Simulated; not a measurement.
# RuHSiGa, a composed functional: a self-consistent calculation at fixed positions

Program: an electronic-structure code (development build), plane waves with its own PAW datasets. The cell is a known structure type with other elements put in, at an estimated volume. It was generated, and needn't be a real material.

## Input

Lengths are in Å, energies in eV and positions fractional. Keys for the starting density, mixing and convergence are left out.

```yaml
crystal:
  lattice:
    - [3.777513, 0.0, 0.0]
    - [-1.888757, 3.271424, 0.0]
    - [0.0, 0.0, 4.628299]
  atoms:
    - { symbol: Ru, position: [0.0, 0.0, 0.0] }
    - { symbol: H, position: [0.6667, 0.3333, 0.8759] }
    - { symbol: Si, position: [0.3333, 0.6667, 0.4555] }
    - { symbol: Ga, position: [0.6667, 0.3333, 0.5423] }
kpoints:
  mp_grid: { grid: [3, 3, 2], shift: [0, 0, 0] }
magnetization:
  spin_polarized: false
scf:
  occupations: { method: fermi_dirac }
hamiltonian:
  pseudopotentials: { kind: paw }
  xc:
    exchange: pbe
    correlation: pbe
    exx: { coeff: 0.337, omega: 0.152 }
basis:
  ecutwfc: 420
```

## Result

The hybrid ran on the mesh above. Its free energy and density were then corrected to a 6×6×4 mesh, by adding the change that a PBE run showed between the two meshes.

- Free energy: -10312.0776 eV per cell, -2578.0194 eV per atom (its zero depends on the PAW datasets)
- Valence electrons: 34
- k-points at the start of the run: 8
- Spin: not polarised

Electrons near each atom are the smooth valence density's integral over a sphere (radii in Å: Ru 1.40, H 0.66, Si 1.40, Ga 1.40). The spheres may overlap, only waves up to 11 Å⁻¹ are summed, and the values aren't ionic charges.

| Atom | Electrons |
|---|---|
| Ru 1 | 14.70 |
| H 2 | 0.64 |
| Si 3 | 3.62 |
| Ga 4 | 12.81 |

Long-wave Fourier components of the smooth valence density, as its integral over the cell times exp(-iG·r), in electrons:

| h k l | d, Å | Re | Im |
|---|---|---|---|
| 0 0 1 | 4.628 | 0.56 | 2.79 |
| 0 1 0 | 3.271 | 4.64 | -7.69 |
| 1 0 0 | 3.271 | 4.64 | 7.69 |
| 1 -1 0 | 3.271 | 4.63 | -7.68 |
| 0 1 1 | 2.671 | 15.3 | 4.96 |
| 0 1 -1 | 2.671 | 10.4 | 7.40 |
| 1 0 1 | 2.671 | 10.4 | -7.40 |
| 1 0 -1 | 2.671 | 15.3 | -4.96 |
| 1 -1 1 | 2.671 | 15.3 | 4.95 |
| 1 -1 -1 | 2.671 | 10.4 | 7.40 |
| 0 0 2 | 2.314 | 14.4 | -3.24 |
| 0 1 2 | 1.889 | -0.22 | -3.42 |
| 0 1 -2 | 1.889 | 4.98 | -6.43 |
| 1 0 2 | 1.889 | 4.98 | 6.43 |

This state isn't known to be the ground state.
